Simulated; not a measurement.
# Lu2K2S4, a composed functional: a self-consistent calculation at fixed positions

Program: an electronic-structure code (development build), plane waves with its own PAW datasets. The cell is strained, with displaced atoms. It was generated, and needn't be a real material.

## Input

Lengths are in Å, energies in eV and positions fractional. Keys for the starting density, mixing and convergence are left out.

```yaml
crystal:
  lattice:
    - [5.909784, 3.377075, 0.006471]
    - [-1.985387, 3.403851, -0.000381]
    - [1.976253, 1.128532, 7.135706]
  atoms:
    - { symbol: Lu, position: [0.028845, 0.540113, 0.492557] }
    - { symbol: Lu, position: [0.459956, 0.897394, 0.485862] }
    - { symbol: K, position: [0.011221, 0.938518, 0.019064] }
    - { symbol: K, position: [0.484194, 0.443444, 0.95246] }
    - { symbol: S, position: [0.260655, 0.509653, 0.669285] }
    - { symbol: S, position: [0.814514, 0.975655, 0.722364] }
    - { symbol: S, position: [0.225791, 0.993506, 0.294237] }
    - { symbol: S, position: [0.710581, 0.479073, 0.297245] }
kpoints:
  mp_grid: { grid: [3, 5, 3], shift: [0.0, 0.0, 0.0] }
magnetization:
  spin_polarized: false
scf:
  occupations: { method: fermi_dirac }
  lower_state_search: "off"
hamiltonian:
  pseudopotentials: { kind: paw }
  xc: { exchange: r2scan, correlation: pbesol }
basis:
  ecutwfc: 500
```

## Result

- Free energy: -36251.8998 eV per cell, -4531.4875 eV per atom (its zero depends on the PAW datasets)
- Energy extrapolated to zero smearing: -36251.8998 eV per cell
- Valence electrons: 92
- k-points at the start of the run: 23
- Spin: not polarised

Electrons near each atom are the smooth valence density's integral over a sphere (radii in Å: Lu 1.40, K 1.40, S 1.32). The spheres may overlap, only waves up to 11 Å⁻¹ are summed, and the values aren't ionic charges.

| Atom | Electrons |
|---|---|
| Lu 1 | 23.06 |
| Lu 2 | 23.18 |
| K 3 | 7.91 |
| K 4 | 7.88 |
| S 5 | 5.80 |
| S 6 | 5.43 |
| S 7 | 5.63 |
| S 8 | 5.45 |

Long-wave Fourier components of the smooth valence density, as its integral over the cell times exp(-iG·r), in electrons:

| h k l | d, Å | Re | Im |
|---|---|---|---|
| 0 0 1 | 7.133 | -37.0 | -2.04 |
| 1 0 0 | 6.483 | 1.60 | -11.2 |
| 1 0 1 | 5.748 | -0.96 | 9.81 |
| 1 0 -1 | 4.202 | 0.63 | 8.95 |
| 0 1 0 | 3.940 | -3.38 | 17.4 |
| 1 0 2 | 3.626 | -0.24 | -16.7 |
| 0 0 2 | 3.567 | 36.5 | 6.58 |
| 0 1 -1 | 3.449 | 3.40 | -13.2 |
| 0 1 1 | 3.449 | 5.50 | -18.0 |
| 1 -1 0 | 3.380 | -22.2 | 1.39 |
| 2 0 1 | 3.362 | -23.7 | -2.51 |
| 1 1 0 | 3.355 | -14.4 | -2.23 |
| 1 -1 1 | 3.262 | 33.2 | -5.30 |
| 2 0 0 | 3.241 | 32.2 | 2.85 |

This state isn't known to be the ground state.
